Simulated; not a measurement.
# Co2GaHf, PBE: a self-consistent calculation at fixed positions

Program: an electronic-structure code (development build), plane waves with its own PAW datasets. The cell is a known structure type with other elements put in, at an estimated volume. It was generated, and needn't be a real material.

## Input

Lengths are in Å, energies in eV and positions fractional. Keys for the starting density, mixing and convergence are left out.

```yaml
crystal:
  lattice:
    - [0.0, 3.043637, 3.043637]
    - [3.043637, 0.0, 3.043637]
    - [3.043637, 3.043637, 0.0]
  atoms:
    - { symbol: Co, position: [0.25, 0.25, 0.25] }
    - { symbol: Co, position: [0.75, 0.75, 0.75] }
    - { symbol: Ga, position: [0.0, 0.0, 0.0] }
    - { symbol: Hf, position: [0.5, 0.5, 0.5] }
kpoints:
  mp_grid: { grid: [5, 5, 5], shift: [0.0, 0.0, 0.0] }
magnetization:
  spin_polarized: false
scf:
  occupations: { method: fermi_dirac, width: 0.0245 }
  lower_state_search: "off"
hamiltonian:
  pseudopotentials: { kind: paw }
  xc: pbe
basis:
  ecutwfc: 420
```

## Result

- Free energy: -29758.4178 eV per cell, -7439.6045 eV per atom (its zero depends on the PAW datasets)
- Energy extrapolated to zero smearing: -29758.4140 eV per cell
- Valence electrons: 73
- k-points at the start of the run: 10
- Spin: not polarised

Electrons near each atom are the smooth valence density's integral over a sphere (radii in Å: Co 1.39, Ga 1.40, Hf 1.40). The spheres may overlap, only waves up to 11 Å⁻¹ are summed, and the values aren't ionic charges.

| Atom | Electrons |
|---|---|
| Co 1 | 16.86 |
| Co 2 | 16.86 |
| Ga 3 | 12.33 |
| Hf 4 | 24.27 |

Long-wave Fourier components of the smooth valence density, as its integral over the cell times exp(-iG·r), in electrons:

| h k l | d, Å | Re | Im |
|---|---|---|---|
| 0 0 1 | 3.514 | -9.26 | 0.00 |
| 0 1 0 | 3.514 | -9.26 | 0.00 |
| 1 0 0 | 3.514 | -9.26 | 0.00 |
| 1 1 1 | 3.514 | -9.26 | 0.00 |
| 0 1 1 | 3.044 | 1.25 | 0.00 |
| 1 0 1 | 3.044 | 1.25 | 0.00 |
| 1 1 0 | 3.044 | 1.25 | 0.00 |
| 0 1 -1 | 2.152 | 40.7 | 0.00 |
| 1 0 -1 | 2.152 | 40.7 | 0.00 |
| 1 1 2 | 2.152 | 40.7 | 0.00 |
| 1 2 1 | 2.152 | 40.7 | 0.00 |
| 1 -1 0 | 2.152 | 40.7 | 0.00 |
| 2 1 1 | 2.152 | 40.7 | 0.00 |
| 0 1 2 | 1.835 | -4.43 | 0.00 |

This state isn't known to be the ground state.
